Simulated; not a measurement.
# Ag4O4Rb4, r2SCAN: a self-consistent calculation at fixed positions

Program: an electronic-structure code (development build), plane waves with its own PAW datasets. The cell is a slab in vacuum. It was generated, and needn't be a real material.

## Input

Lengths are in Å, energies in eV and positions fractional. Keys for the starting density, mixing and convergence are left out.

```yaml
crystal:
  lattice:
    - [7.748088, 0.0, 0.0]
    - [2.184363, -5.352879, 0.0]
    - [0.0, 0.0, 22.57174376]
  atoms:
    - { symbol: Ag, position: [0.00749, 0.143869, 0.4731365] }
    - { symbol: Ag, position: [0.673913, 0.241023, 0.39285309] }
    - { symbol: Ag, position: [0.991636, 0.582471, 0.60905665] }
    - { symbol: Ag, position: [0.281045, 0.922104, 0.37657702] }
    - { symbol: O, position: [0.267788, 0.916418, 0.48199598] }
    - { symbol: O, position: [0.70345, 0.214615, 0.46547281] }
    - { symbol: O, position: [0.700512, 0.770169, 0.61977117] }
    - { symbol: O, position: [0.293816, 0.430516, 0.62342298] }
    - { symbol: Rb, position: [0.317482, 0.919885, 0.5979759] }
    - { symbol: Rb, position: [0.287188, 0.476538, 0.47393693] }
    - { symbol: Rb, position: [0.684217, 0.765837, 0.48188743] }
    - { symbol: Rb, position: [0.699072, 0.207903, 0.59628325] }
kpoints:
  mp_grid: { grid: [3, 4, 1], shift: [0.0, 0.5, 0.0] }
magnetization:
  spin_polarized: false
scf:
  occupations: { method: methfessel_paxton, width: 0.2634 }
  lower_state_search: "off"
hamiltonian:
  pseudopotentials: { kind: paw }
  xc: r2scan
efield:
  axis: 3
  dipole_correction: true
basis:
  ecutwfc: 500
```

## Result

- Free energy: -45793.2157 eV per cell, -3816.1013 eV per atom (its zero depends on the PAW datasets)
- Energy extrapolated to zero smearing: -45793.1926 eV per cell
- Valence electrons: 136
- k-points at the start of the run: 6
- Spin: not polarised

Electrons near each atom are the smooth valence density's integral over a sphere (radii in Å: Ag 1.40, O 0.95, Rb 1.40). The spheres may overlap, only waves up to 11 Å⁻¹ are summed, and the values aren't ionic charges.

| Atom | Electrons |
|---|---|
| Ag 1 | 18.18 |
| Ag 2 | 18.81 |
| Ag 3 | 17.99 |
| Ag 4 | 17.85 |
| O 5 | 5.60 |
| O 6 | 5.86 |
| O 7 | 5.48 |
| O 8 | 5.42 |
| Rb 9 | 7.49 |
| Rb 10 | 7.51 |
| Rb 11 | 7.48 |
| Rb 12 | 7.48 |

Long-wave Fourier components of the smooth valence density, as the integral over the cell of the density times exp(-iG·r), in electrons:

| h k l | d, Å | Re | Im |
|---|---|---|---|
| 0 0 1 | 22.572 | -114 | -2.07 |
| 0 0 2 | 11.286 | 58.9 | 5.02 |
| 0 0 3 | 7.524 | 0.09 | -9.62 |
| 1 0 0 | 7.174 | 7.35 | -2.14 |
| 1 0 1 | 6.837 | -10.9 | 11.6 |
| 1 0 -1 | 6.837 | -5.04 | -10.2 |
| 1 0 2 | 6.054 | 12.2 | -13.6 |
| 1 0 -2 | 6.054 | 6.18 | 17.7 |
| 0 0 4 | 5.643 | -35.6 | 16.0 |
| 1 1 0 | 5.372 | 14.6 | -9.66 |
| 0 1 0 | 5.353 | 14.7 | -10.3 |
| 1 1 1 | 5.226 | -27.3 | -15.4 |
| 1 1 -1 | 5.226 | -0.56 | 34.0 |
| 0 1 1 | 5.208 | -26.0 | -9.27 |

This state isn't known to be the ground state.
